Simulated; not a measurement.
# Fe2O4Cs2, revPBE: a self-consistent calculation at fixed positions

Program: an electronic-structure code (development build), plane waves with its own PAW datasets. The cell is a known structure type with other elements put in, then strained and with its atoms displaced. It was generated, and needn't be a real material.

## Input

Lengths are in Å, energies in eV and positions fractional. Keys for the starting density, mixing and convergence are left out.

```yaml
crystal:
  lattice:
    - [6.173517, -0.00782, 0.007822]
    - [-3.093531, 5.351555, -0.008199]
    - [0.011381, -3.56944, 5.430611]
  atoms:
    - { symbol: Fe, position: [0.37011, 0.773958, 0.131978], spin: 4, spin_axis: [0.98563, -0.16608, -0.03096] }
    - { symbol: Fe, position: [0.609998, 0.262062, 0.91252], spin: 4, spin_axis: [-0.61196, -0.55233, 0.56608] }
    - { symbol: O, position: [0.496993, 0.979611, 0.51357] }
    - { symbol: O, position: [0.472088, 0.967205, 0.965764] }
    - { symbol: O, position: [0.000329, 0.514584, 0.983097] }
    - { symbol: O, position: [0.463714, 0.482053, 0.983828] }
    - { symbol: Cs, position: [0.165669, 0.26328, 0.379997] }
    - { symbol: Cs, position: [0.908374, 0.732152, 0.622875] }
kpoints:
  mp_grid: { grid: [4, 4, 4], shift: [0.0, 0.5, 0.5] }
magnetization:
  noncollinear: true
  spin_orbit: false
scf:
  occupations: { method: gaussian, width: 0.0101 }
hamiltonian:
  pseudopotentials: { kind: paw }
  xc: revpbe
basis:
  ecutwfc: 420
```

## Result

- Free energy: -22598.6733 eV per cell, -2824.8342 eV per atom (its zero depends on the PAW datasets)
- Energy extrapolated to zero smearing: -22598.6733 eV per cell
- Valence electrons: 74
- k-points at the start of the run: 32
- Spin: spinor wavefunctions
- Total spin moment of the cell: about (0.0, 0.0, 0.0) μB

Electrons near each atom are the smooth valence density's integral over a sphere (radii in Å: Fe 1.40, O 0.95, Cs 1.40). The spheres may overlap, only waves up to 11 Å⁻¹ are summed, and the values aren't ionic charges. The spin moments are the program's own, under a smooth weight round each atom that overlaps its neighbours', so an atom can show some of a neighbour's spin and they needn't add up to the total.

| Atom | Electrons | Spin moment (x, y, z), μB |
|---|---|---|
| Fe 1 | 15.84 | 3.15, 0.76, -1.17 |
| Fe 2 | 15.95 | -3.13, -0.75, 1.17 |
| O 3 | 5.50 | 0.05, 0.01, -0.02 |
| O 4 | 5.69 | -0.08, -0.02, 0.03 |
| O 5 | 5.59 | 0.10, 0.03, -0.04 |
| O 6 | 5.61 | -0.11, -0.03, 0.04 |
| Cs 7 | 6.70 | 0.00, 0.00, 0.00 |
| Cs 8 | 6.70 | 0.00, 0.00, 0.00 |

Long-wave Fourier components of the smooth valence density, as its integral over the cell times exp(-iG·r), in electrons:

| h k l | d, Å | Re | Im |
|---|---|---|---|
| 0 0 1 | 5.428 | 23.6 | -0.02 |
| 0 1 -1 | 5.083 | -19.0 | -0.45 |
| 1 -1 0 | 5.080 | -23.1 | -4.36 |
| 1 0 0 | 5.077 | -23.2 | -5.50 |
| 1 -1 1 | 4.479 | -2.12 | -2.19 |
| 0 1 0 | 4.466 | -0.14 | 1.59 |
| 1 0 -1 | 4.463 | -3.23 | -1.18 |
| 0 1 -2 | 3.242 | -29.3 | -1.81 |
| 1 0 1 | 3.240 | -29.3 | 0.29 |
| 1 -1 -1 | 3.236 | -28.5 | -4.44 |
| 1 -2 1 | 3.091 | 27.8 | 1.16 |
| 2 -1 0 | 3.087 | 27.8 | 0.76 |
| 1 1 -1 | 3.084 | 28.3 | 3.01 |
| 1 -1 2 | 2.786 | 0.11 | -0.71 |

This state isn't known to be the ground state.
